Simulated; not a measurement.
# AsF4, r2SCAN: a self-consistent calculation at fixed positions

Program: an electronic-structure code (development build), plane waves with its own PAW datasets. The system is an isolated atom, molecule or cluster in a periodic box.

## Input

Lengths are in Å, energies in eV and positions fractional. Keys for the starting density, mixing and convergence are left out.

```yaml
crystal:
  lattice:
    - [12.065341, 0.0, 0.0]
    - [0.0, 11.845211, 0.0]
    - [0.0, 0.0, 11.775146]
  atoms:
    - { symbol: As, position: [0.494852748, 0.522775695, 0.539004457] }
    - { symbol: F, position: [0.605055477, 0.586577144, 0.574077362] }
    - { symbol: F, position: [0.394944523, 0.597715876, 0.595322187] }
    - { symbol: F, position: [0.484831422, 0.402284124, 0.581228317] }
    - { symbol: F, position: [0.479825192, 0.530414902, 0.404677813] }
kpoints:
  mp_grid: { grid: [1, 1, 1], shift: [0.0, 0.0, 0.0] }
magnetization:
  spin_polarized: false
scf:
  occupations: { method: fermi_dirac }
  lower_state_search: "off"
hamiltonian:
  pseudopotentials: { kind: paw }
  xc: r2scan
basis:
  ecutwfc: 500
```

## Result

- Free energy: -8098.2426 eV per cell, -1619.6485 eV per atom (its zero depends on the PAW datasets)
- Energy extrapolated to zero smearing: -8098.1732 eV per cell
- Valence electrons: 43
- k-points at the start of the run: 1
- Spin: not polarised

Electrons near each atom are the smooth valence density's integral over a sphere (radii in Å: As 1.40, F 0.96). The spheres may overlap, only waves up to 11 Å⁻¹ are summed, and the values aren't ionic charges.

| Atom | Electrons |
|---|---|
| As 1 | 19.04 |
| F 2 | 6.90 |
| F 3 | 6.84 |
| F 4 | 7.00 |
| F 5 | 6.89 |

Long-wave Fourier components of the smooth valence density, as its integral over the cell times exp(-iG·r), in electrons:

| h k l | d, Å | Re | Im |
|---|---|---|---|
| 1 0 0 | 12.065 | -39.0 | -2.01 |
| 0 1 0 | 11.845 | -38.2 | 6.98 |
| 0 0 1 | 11.775 | -37.5 | 9.95 |
| 1 1 0 | 8.453 | 34.9 | -3.58 |
| 1 -1 0 | 8.453 | 34.7 | 6.91 |
| 1 0 1 | 8.427 | 34.5 | -6.84 |
| 1 0 -1 | 8.427 | 33.7 | 9.70 |
| 0 1 1 | 8.351 | 31.7 | -14.0 |
| 0 1 -1 | 8.351 | 35.0 | 2.01 |
| 1 1 1 | 6.867 | -29.8 | 10.1 |
| 1 1 -1 | 6.867 | -31.1 | -3.42 |
| 1 -1 1 | 6.867 | -31.6 | 0.79 |
| 1 -1 -1 | 6.867 | -29.5 | -12.2 |
| 2 0 0 | 6.033 | 29.0 | 3.77 |

This state isn't known to be the ground state.
